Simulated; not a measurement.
# Li4O8Tl2Br8Nb4S8, a composed functional: a self-consistent calculation at fixed positions

Program: an electronic-structure code (development build), plane waves with its own PAW datasets. The cell is a stack of two films. It was generated, and needn't be a real material.

## Input

Lengths are in Å, energies in eV and positions fractional. Keys for the starting density, mixing and convergence are left out.

```yaml
crystal:
  lattice:
    - [6.296728, 0.003089, 0.038941]
    - [2.973055, 5.468202, 0.024085]
    - [0.121297, 0.020399, 19.385314]
  atoms:
    - { symbol: Li, position: [0.98028, 0.363816, 0.183659] }
    - { symbol: Li, position: [0.390302, 0.738503, 0.190937] }
    - { symbol: Li, position: [0.629927, 0.465515, 0.068086] }
    - { symbol: Li, position: [0.268885, 0.07357, 0.062903] }
    - { symbol: O, position: [0.602074, 0.408094, 0.224646] }
    - { symbol: O, position: [0.295517, 0.153831, 0.15138] }
    - { symbol: O, position: [0.048045, 0.453351, 0.020779] }
    - { symbol: O, position: [0.316087, 0.699332, 0.0915] }
    - { symbol: Tl, position: [0.602102, 0.123034, 0.183759] }
    - { symbol: Tl, position: [0.950265, 0.757428, 0.063332] }
    - { symbol: O, position: [0.792316, 0.741633, 0.145851] }
    - { symbol: O, position: [0.030204, 0.914021, 0.252612] }
    - { symbol: O, position: [0.791966, 0.138711, 0.106142] }
    - { symbol: O, position: [0.538547, 0.939638, 0.020755] }
    - { symbol: Br, position: [0.625818, 0.156887, 0.366911] }
    - { symbol: Br, position: [0.61995, 0.763793, 0.721332] }
    - { symbol: Br, position: [0.5996, 0.562001, 0.524542] }
    - { symbol: Br, position: [0.605859, 0.15769, 0.886434] }
    - { symbol: Br, position: [0.433844, 0.095814, 0.53102] }
    - { symbol: Br, position: [0.475806, 0.741022, 0.879784] }
    - { symbol: Br, position: [0.44998, 0.765049, 0.376071] }
    - { symbol: Br, position: [0.423763, 0.38004, 0.707957] }
    - { symbol: Nb, position: [0.812555, 0.748573, 0.445562] }
    - { symbol: Nb, position: [0.744611, 0.393081, 0.793161] }
    - { symbol: Nb, position: [0.295333, 0.422935, 0.443789] }
    - { symbol: Nb, position: [0.279323, 0.11161, 0.792867] }
    - { symbol: S, position: [0.989536, 0.624198, 0.340897] }
    - { symbol: S, position: [0.081882, 0.203526, 0.682677] }
    - { symbol: S, position: [0.034613, 0.679802, 0.565556] }
    - { symbol: S, position: [0.047081, 0.290769, 0.910123] }
    - { symbol: S, position: [0.013292, 0.349265, 0.397475] }
    - { symbol: S, position: [0.076672, 0.936496, 0.74901] }
    - { symbol: S, position: [0.037022, 0.892165, 0.495323] }
    - { symbol: S, position: [0.049231, 0.522008, 0.860642] }
kpoints:
  mp_grid: { grid: [3, 4, 1], shift: [0.0, 0.5, 0.0] }
magnetization:
  spin_polarized: false
scf:
  occupations: { method: fermi_dirac }
  lower_state_search: "off"
hamiltonian:
  pseudopotentials: { kind: paw }
  xc: { exchange: rpw86, correlation: lyp }
basis:
  ecutwfc: 420
```

## Result

- Free energy: -76673.0235 eV per cell, -2255.0889 eV per atom (its zero depends on the PAW datasets)
- Energy extrapolated to zero smearing: -76672.6066 eV per cell
- Valence electrons: 242
- k-points at the start of the run: 6
- Spin: not polarised

Electrons near each atom are the smooth valence density's integral over a sphere (radii in Å: Li 1.40, O 0.95, Tl 1.40, Br 1.40, Nb 1.40, S 1.32). The spheres may overlap, only waves up to 11 Å⁻¹ are summed, and the values aren't ionic charges.

| Atom | Electrons |
|---|---|
| Li 1 | 2.90 |
| Li 2 | 2.95 |
| Li 3 | 3.17 |
| Li 4 | 4.05 |
| O 5 | 5.54 |
| O 6 | 5.62 |
| O 7 | 5.58 |
| O 8 | 5.47 |
| Tl 9 | 11.84 |
| Tl 10 | 11.78 |
| O 11 | 5.65 |
| O 12 | 5.28 |
| O 13 | 5.64 |
| O 14 | 5.38 |
| Br 15 | 6.20 |
| Br 16 | 6.27 |
| Br 17 | 6.17 |
| Br 18 | 6.10 |
| Br 19 | 6.20 |
| Br 20 | 6.17 |
| Br 21 | 6.14 |
| Br 22 | 6.14 |
| Nb 23 | 11.84 |
| Nb 24 | 11.25 |
| Nb 25 | 11.56 |
| Nb 26 | 11.59 |
| S 27 | 5.67 |
| S 28 | 5.43 |
| S 29 | 5.60 |
| S 30 | 5.89 |
| S 31 | 5.87 |
| S 32 | 5.60 |
| S 33 | 5.86 |
| S 34 | 5.96 |

Long-wave Fourier components of the smooth valence density, as its integral over the cell times exp(-iG·r), in electrons:

| h k l | d, Å | Re | Im |
|---|---|---|---|
| 0 0 1 | 19.384 | 8.33 | -11.0 |
| 0 0 2 | 9.692 | 0.21 | 3.50 |
| 0 0 3 | 6.461 | -43.3 | -53.5 |
| 1 0 0 | 5.530 | -2.11 | 6.90 |
| 0 1 0 | 5.467 | -1.26 | -0.62 |
| 1 1 0 | 5.381 | -23.5 | 11.7 |
| 1 0 1 | 5.332 | 13.6 | 5.02 |
| 1 0 -1 | 5.304 | -11.7 | 5.82 |
| 0 1 1 | 5.264 | 25.6 | -13.0 |
| 0 1 -1 | 5.259 | -1.76 | -2.96 |
| 1 1 1 | 5.201 | 30.4 | -11.8 |
| 1 1 -1 | 5.170 | -32.5 | -7.10 |
| 0 0 4 | 4.846 | 1.76 | 2.66 |
| 1 0 2 | 4.824 | 14.2 | -1.97 |

This state isn't known to be the ground state.
